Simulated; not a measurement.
# Er7Te2Mn2, a composed functional: a self-consistent calculation at fixed positions

Program: an electronic-structure code (development build), plane waves with its own PAW datasets. The cell is a known structure type with other elements put in, at an estimated volume. It was generated, and needn't be a real material.

## Input

Lengths are in Å, energies in eV and positions fractional. Keys for the starting density, mixing and convergence are left out.

```yaml
crystal:
  lattice:
    - [0.0, 3.866594, 0.0]
    - [7.730266, -1.933297, 4.754277]
    - [7.730266, 1.933297, -4.754277]
  atoms:
    - { symbol: Er, position: [0.3195, 0.8195, 0.1805] }
    - { symbol: Er, position: [0.94043, 0.12545, 0.24459] }
    - { symbol: Er, position: [0.94043, 0.75541, 0.87455] }
    - { symbol: Er, position: [0.58675, 0.73215, 0.55865] }
    - { symbol: Er, position: [0.58675, 0.44135, 0.26785] }
    - { symbol: Er, position: [0.73555, 0.10356, 0.63246] }
    - { symbol: Er, position: [0.73555, 0.36754, 0.89644] }
    - { symbol: Te, position: [0.0836, 0.0836, 0.9164] }
    - { symbol: Te, position: [0.9824, 0.4824, 0.5176] }
    - { symbol: Mn, position: [0.2472, 0.985, 0.4906] }
    - { symbol: Mn, position: [0.2472, 0.5094, 0.015] }
kpoints:
  mp_grid: { grid: [5, 3, 3], shift: [0.0, 0.0, 0.0] }
magnetization:
  spin_polarized: false
scf:
  occupations: { method: methfessel_paxton, width: 0.063 }
  lower_state_search: "off"
hamiltonian:
  pseudopotentials: { kind: paw }
  xc:
    exchange: { pbe: { weight: 1.0, kappa: 1.277, mu: 0.1152 } }
    correlation: { pbe: { weight: 1.0, beta: 0.0503 } }
basis:
  ecutwfc: 420
```

## Result

- Free energy: -105243.4843 eV per cell, -9567.5895 eV per atom (its zero depends on the PAW datasets)
- Energy extrapolated to zero smearing: -105243.4901 eV per cell
- Valence electrons: 216
- k-points at the start of the run: 16
- Spin: not polarised

Electrons near each atom are the smooth valence density's integral over a sphere (radii in Å: Er 1.40, Te 1.40, Mn 1.40). The spheres may overlap, only waves up to 11 Å⁻¹ are summed, and the values aren't ionic charges.

| Atom | Electrons |
|---|---|
| Er 1 | 19.99 |
| Er 2 | 20.09 |
| Er 3 | 20.09 |
| Er 4 | 20.04 |
| Er 5 | 20.04 |
| Er 6 | 20.07 |
| Er 7 | 20.07 |
| Te 8 | 14.26 |
| Te 9 | 14.26 |
| Mn 10 | 14.45 |
| Mn 11 | 14.45 |

Long-wave Fourier components of the smooth valence density, as its integral over the cell times exp(-iG·r), in electrons:

| h k l | d, Å | Re | Im |
|---|---|---|---|
| 0 0 1 | 8.099 | 2.96 | -3.11 |
| 0 1 0 | 8.099 | 2.96 | 3.11 |
| 0 1 1 | 7.730 | -20.3 | 0.00 |
| 0 1 -1 | 4.754 | -11.1 | -9.24 |
| 0 1 2 | 4.531 | 0.30 | -1.67 |
| 0 2 1 | 4.531 | 0.30 | 1.67 |
| 0 0 2 | 4.050 | 12.2 | 1.33 |
| 0 2 0 | 4.050 | 12.2 | -1.33 |
| 0 2 2 | 3.865 | -1.86 | 0.00 |
| 1 0 1 | 3.751 | -7.31 | 0.00 |
| 1 -1 0 | 3.751 | -7.31 | 0.00 |
| 1 0 0 | 3.582 | 13.2 | 18.7 |
| 1 -1 1 | 3.582 | 13.2 | -18.7 |
| 1 0 2 | 3.250 | -0.74 | 10.6 |

This state isn't known to be the ground state.
